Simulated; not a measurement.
# P8Fe2, PBE: a self-consistent calculation at fixed positions

Program: an electronic-structure code (development build), plane waves with its own PAW datasets. The cell is strained, with displaced atoms. It was generated, and needn't be a real material.

## Input

Lengths are in Å, energies in eV and positions fractional. Keys for the starting density, mixing and convergence are left out.

```yaml
crystal:
  lattice:
    - [4.894147, 0.007242, -0.026685]
    - [2.439685, -5.002911, -0.001617]
    - [0.029484, 0.012698, -5.474063]
  atoms:
    - { symbol: P, position: [0.702419, 0.970944, 0.69504] }
    - { symbol: P, position: [0.28595, 0.036199, 0.202603] }
    - { symbol: P, position: [0.689637, 0.031744, 0.307801] }
    - { symbol: P, position: [0.321262, 0.961368, 0.808283] }
    - { symbol: Fe, position: [0.19092, 0.641464, 0.745683] }
    - { symbol: Fe, position: [0.825288, 0.352618, 0.244029] }
    - { symbol: P, position: [0.359866, 0.641522, 0.381661] }
    - { symbol: P, position: [0.637955, 0.369462, 0.866451] }
    - { symbol: P, position: [0.004289, 0.345893, 0.62474] }
    - { symbol: P, position: [0.010208, 0.62239, 0.129914] }
kpoints:
  mp_grid: { grid: [4, 4, 4], shift: [0.5, 0.5, 0.0] }
magnetization:
  spin_polarized: false
scf:
  occupations: { method: fermi_dirac }
  lower_state_search: "off"
hamiltonian:
  pseudopotentials: { kind: paw }
  xc: pbe
basis:
  ecutwfc: 420
```

## Result

- Free energy: -15009.3079 eV per cell, -1500.9308 eV per atom (its zero depends on the PAW datasets)
- Energy extrapolated to zero smearing: -15009.3055 eV per cell
- Valence electrons: 72
- k-points at the start of the run: 32
- Spin: not polarised

Electrons near each atom are the smooth valence density's integral over a sphere (radii in Å: P 1.39, Fe 1.40). The spheres may overlap, only waves up to 11 Å⁻¹ are summed, and the values aren't ionic charges.

| Atom | Electrons |
|---|---|
| P 1 | 5.28 |
| P 2 | 5.26 |
| P 3 | 5.25 |
| P 4 | 5.37 |
| Fe 5 | 16.83 |
| Fe 6 | 16.89 |
| P 7 | 5.02 |
| P 8 | 5.06 |
| P 9 | 4.98 |
| P 10 | 4.95 |

Long-wave Fourier components of the smooth valence density, as its integral over the cell times exp(-iG·r), in electrons:

| h k l | d, Å | Re | Im |
|---|---|---|---|
| 0 0 1 | 5.474 | -0.34 | 0.11 |
| 0 1 0 | 5.006 | -13.0 | -0.61 |
| 1 0 0 | 4.402 | 9.32 | -0.84 |
| 1 1 0 | 4.392 | 11.1 | -0.80 |
| 0 1 -1 | 3.703 | 16.3 | -0.29 |
| 0 1 1 | 3.686 | -17.0 | -0.88 |
| 1 0 1 | 3.450 | 20.0 | -1.37 |
| 1 1 1 | 3.438 | -19.2 | -0.28 |
| 1 1 -1 | 3.413 | 18.8 | -2.15 |
| 1 0 -1 | 3.411 | -19.6 | 1.82 |
| 1 -1 0 | 2.761 | -25.5 | 1.86 |
| 1 2 0 | 2.754 | -25.8 | 0.37 |
| 0 0 2 | 2.737 | -26.4 | -1.25 |
| 0 2 0 | 2.503 | -1.62 | -0.23 |

This state isn't known to be the ground state.
